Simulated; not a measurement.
# Sn2Ti2Pt2, PBE: a self-consistent calculation at fixed positions

Program: an electronic-structure code (development build), plane waves with its own PAW datasets. The cell is a slab in vacuum. It was generated, and needn't be a real material.

## Input

Lengths are in Å, energies in eV and positions fractional. Keys for the starting density, mixing and convergence are left out.

```yaml
crystal:
  lattice:
    - [4.419125, 0.0, 0.0]
    - [0.010236, 6.2205, 0.0]
    - [0.0, 0.0, 16.406113]
  atoms:
    - { symbol: Sn, position: [0.291273, 0.747717, 0.064951] }
    - { symbol: Sn, position: [0.762106, 0.253128, 0.192827] }
    - { symbol: Ti, position: [0.270795, 0.258486, 0.053539] }
    - { symbol: Ti, position: [0.711494, 0.764731, 0.204654] }
    - { symbol: Pt, position: [0.704075, 0.502977, 0.057072] }
    - { symbol: Pt, position: [0.214552, 0.017804, 0.19677] }
kpoints:
  mp_grid: { grid: [4, 3, 1], shift: [0.0, 0.0, 0.0] }
magnetization:
  spin_polarized: false
scf:
  occupations: { method: fermi_dirac }
  lower_state_search: "off"
hamiltonian:
  pseudopotentials: { kind: paw }
  xc: pbe
basis:
  ecutwfc: 420
```

## Result

- Free energy: -42091.7450 eV per cell, -7015.2908 eV per atom (its zero depends on the PAW datasets)
- Energy extrapolated to zero smearing: -42091.5838 eV per cell
- Valence electrons: 88
- k-points at the start of the run: 7
- Spin: not polarised

Electrons near each atom are the smooth valence density's integral over a sphere (radii in Å: Sn 1.40, Ti 1.40, Pt 1.40). The spheres may overlap, only waves up to 11 Å⁻¹ are summed, and the values aren't ionic charges.

| Atom | Electrons |
|---|---|
| Sn 1 | 12.42 |
| Sn 2 | 12.36 |
| Ti 3 | 10.68 |
| Ti 4 | 10.58 |
| Pt 5 | 17.14 |
| Pt 6 | 17.07 |

Long-wave Fourier components of the smooth valence density, as the integral over the cell of the density times exp(-iG·r), in electrons:

| h k l | d, Å | Re | Im |
|---|---|---|---|
| 0 0 1 | 16.406 | 54.1 | -56.3 |
| 0 0 2 | 8.203 | -2.06 | -52.0 |
| 0 1 0 | 6.221 | -0.09 | -1.53 |
| 0 1 1 | 5.816 | -11.8 | -9.91 |
| 0 1 -1 | 5.816 | -8.38 | 9.48 |
| 0 0 3 | 5.469 | -14.3 | -12.7 |
| 0 1 2 | 4.957 | -24.8 | 2.79 |
| 0 1 -2 | 4.957 | -23.0 | 1.40 |
| 1 0 0 | 4.419 | -6.19 | -0.12 |
| 1 0 1 | 4.267 | -3.78 | -2.09 |
| 1 0 -1 | 4.267 | -9.45 | -4.59 |
| 0 1 3 | 4.107 | -16.5 | 22.6 |
| 0 1 -3 | 4.107 | -20.8 | -17.8 |
| 0 0 4 | 4.101 | 11.2 | -0.84 |

This state isn't known to be the ground state.
